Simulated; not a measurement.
# KO2Tl, PBE: a self-consistent calculation at fixed positions

Program: an electronic-structure code (development build), plane waves with its own PAW datasets. The cell is a known structure type with other elements put in, at an estimated volume. It was generated, and needn't be a real material.

## Input

Lengths are in Å, energies in eV and positions fractional. Keys for the starting density, mixing and convergence are left out.

```yaml
crystal:
  lattice:
    - [3.309324, 0.0, 0.0]
    - [-1.654662, 2.865971, 0.0]
    - [-1.654662, 0.955324, 6.483405]
  atoms:
    - { symbol: K, position: [0.0, 0.0, 0.0] }
    - { symbol: O, position: [0.2241, 0.7759, 0.6723] }
    - { symbol: O, position: [0.7759, 0.2241, 0.3277] }
    - { symbol: Tl, position: [0.5, 0.5, 0.5] }
kpoints:
  mp_grid: { grid: [6, 6, 3], shift: [0.0, 0.0, 0.5] }
magnetization:
  spin_polarized: false
scf:
  occupations: { method: fermi_dirac }
  lower_state_search: "off"
hamiltonian:
  pseudopotentials: { kind: paw }
  xc: pbe
basis:
  ecutwfc: 420
```

## Result

- Free energy: -14115.2777 eV per cell, -3528.8194 eV per atom (its zero depends on the PAW datasets)
- Energy extrapolated to zero smearing: -14115.2775 eV per cell
- Valence electrons: 34
- k-points at the start of the run: 34
- Spin: not polarised

Electrons near each atom are the smooth valence density's integral over a sphere (radii in Å: K 1.40, O 0.95, Tl 1.40). The spheres may overlap, only waves up to 11 Å⁻¹ are summed, and the values aren't ionic charges.

| Atom | Electrons |
|---|---|
| K 1 | 7.88 |
| O 2 | 5.64 |
| O 3 | 5.64 |
| Tl 4 | 11.51 |

Long-wave Fourier components of the smooth valence density, as its integral over the cell times exp(-iG·r), in electrons:

| h k l | d, Å | Re | Im |
|---|---|---|---|
| 0 0 1 | 6.483 | -8.84 | 0.00 |
| 0 0 2 | 3.242 | 7.35 | 0.00 |
| 0 1 0 | 2.835 | -0.30 | 0.00 |
| 1 0 0 | 2.835 | -0.30 | 0.00 |
| 1 -1 -1 | 2.835 | -0.30 | 0.00 |
| 1 0 -1 | 2.749 | 2.85 | 0.00 |
| 1 -1 0 | 2.749 | 2.85 | 0.00 |
| 0 1 1 | 2.749 | 2.85 | 0.00 |
| 0 1 -1 | 2.469 | 15.8 | 0.00 |
| 1 0 1 | 2.469 | 15.8 | 0.00 |
| 1 -1 -2 | 2.469 | 15.8 | 0.00 |
| 0 1 2 | 2.307 | 3.93 | 0.00 |
| 1 0 -2 | 2.307 | 3.93 | 0.00 |
| 1 -1 1 | 2.307 | 3.93 | 0.00 |

This state isn't known to be the ground state.
